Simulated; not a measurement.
# Hg5Ba2LaS6, PBE: a self-consistent calculation at fixed positions

Program: an electronic-structure code (development build), plane waves with its own PAW datasets. The cell is a known structure type with other elements put in, at an estimated volume. It was generated, and needn't be a real material.

## Input

Lengths are in Å, energies in eV and positions fractional. Keys for the starting density, mixing and convergence are left out.

```yaml
crystal:
  lattice:
    - [0.0, 4.319048, 0.0]
    - [7.102582, -2.159524, 0.0]
    - [0.96025, 0.0, -11.411427]
  atoms:
    - { symbol: Hg, position: [0.01946, 0.03892, 0.7454] }
    - { symbol: Hg, position: [0.98054, 0.96108, 0.2546] }
    - { symbol: Hg, position: [0.0, 0.0, 0.0] }
    - { symbol: Ba, position: [0.25106, 0.50212, 0.29239] }
    - { symbol: Ba, position: [0.74894, 0.49788, 0.70761] }
    - { symbol: La, position: [0.5, 0.0, 0.5] }
    - { symbol: S, position: [0.157, 0.314, 0.8984] }
    - { symbol: S, position: [0.843, 0.686, 0.1016] }
    - { symbol: S, position: [0.1336, 0.2672, 0.5515] }
    - { symbol: S, position: [0.8664, 0.7328, 0.4485] }
    - { symbol: Hg, position: [0.3505, 0.701, 0.96514] }
    - { symbol: Hg, position: [0.6495, 0.299, 0.03486] }
    - { symbol: S, position: [0.4136, 0.8272, 0.7437] }
    - { symbol: S, position: [0.5864, 0.1728, 0.2563] }
kpoints:
  mp_grid: { grid: [4, 3, 2], shift: [0.5, 0.0, 0.0] }
magnetization:
  spin_polarized: false
scf:
  occupations: { method: fermi_dirac }
  lower_state_search: "off"
hamiltonian:
  pseudopotentials: { kind: paw }
  xc: pbe
basis:
  ecutwfc: 420
```

## Result

- Free energy: -92638.4400 eV per cell, -6617.0314 eV per atom (its zero depends on the PAW datasets)
- Energy extrapolated to zero smearing: -92638.3095 eV per cell
- Valence electrons: 167
- k-points at the start of the run: 12
- Spin: not polarised

Electrons near each atom are the smooth valence density's integral over a sphere (radii in Å: Hg 1.40, Ba 1.40, La 1.40, S 1.32). The spheres may overlap, only waves up to 11 Å⁻¹ are summed, and the values aren't ionic charges.

| Atom | Electrons |
|---|---|
| Hg 1 | 18.65 |
| Hg 2 | 18.65 |
| Hg 3 | 18.74 |
| Ba 4 | 7.35 |
| Ba 5 | 7.35 |
| La 6 | 8.17 |
| S 7 | 5.36 |
| S 8 | 5.36 |
| S 9 | 5.33 |
| S 10 | 5.33 |
| Hg 11 | 18.63 |
| Hg 12 | 18.63 |
| S 13 | 5.35 |
| S 14 | 5.35 |

Long-wave Fourier components of the smooth valence density, as its integral over the cell times exp(-iG·r), in electrons:

| h k l | d, Å | Re | Im |
|---|---|---|---|
| 0 0 1 | 11.411 | 38.8 | 0.00 |
| 0 1 0 | 7.078 | 35.1 | 0.00 |
| 0 1 1 | 6.254 | 0.71 | 0.00 |
| 0 1 -1 | 5.801 | -1.53 | 0.00 |
| 0 0 2 | 5.706 | 10.8 | 0.00 |
| 0 1 2 | 4.636 | -23.2 | 0.00 |
| 0 1 -2 | 4.271 | -2.47 | 0.00 |
| 1 0 0 | 4.131 | 24.3 | 0.00 |
| 1 -1 0 | 4.131 | 24.3 | 0.00 |
| 1 0 1 | 3.915 | 9.96 | 0.00 |
| 1 -1 -1 | 3.915 | 9.96 | 0.00 |
| 1 0 -1 | 3.854 | -7.36 | 0.00 |
| 1 -1 1 | 3.854 | -7.36 | 0.00 |
| 0 0 3 | 3.804 | 36.2 | 0.00 |

This state isn't known to be the ground state.
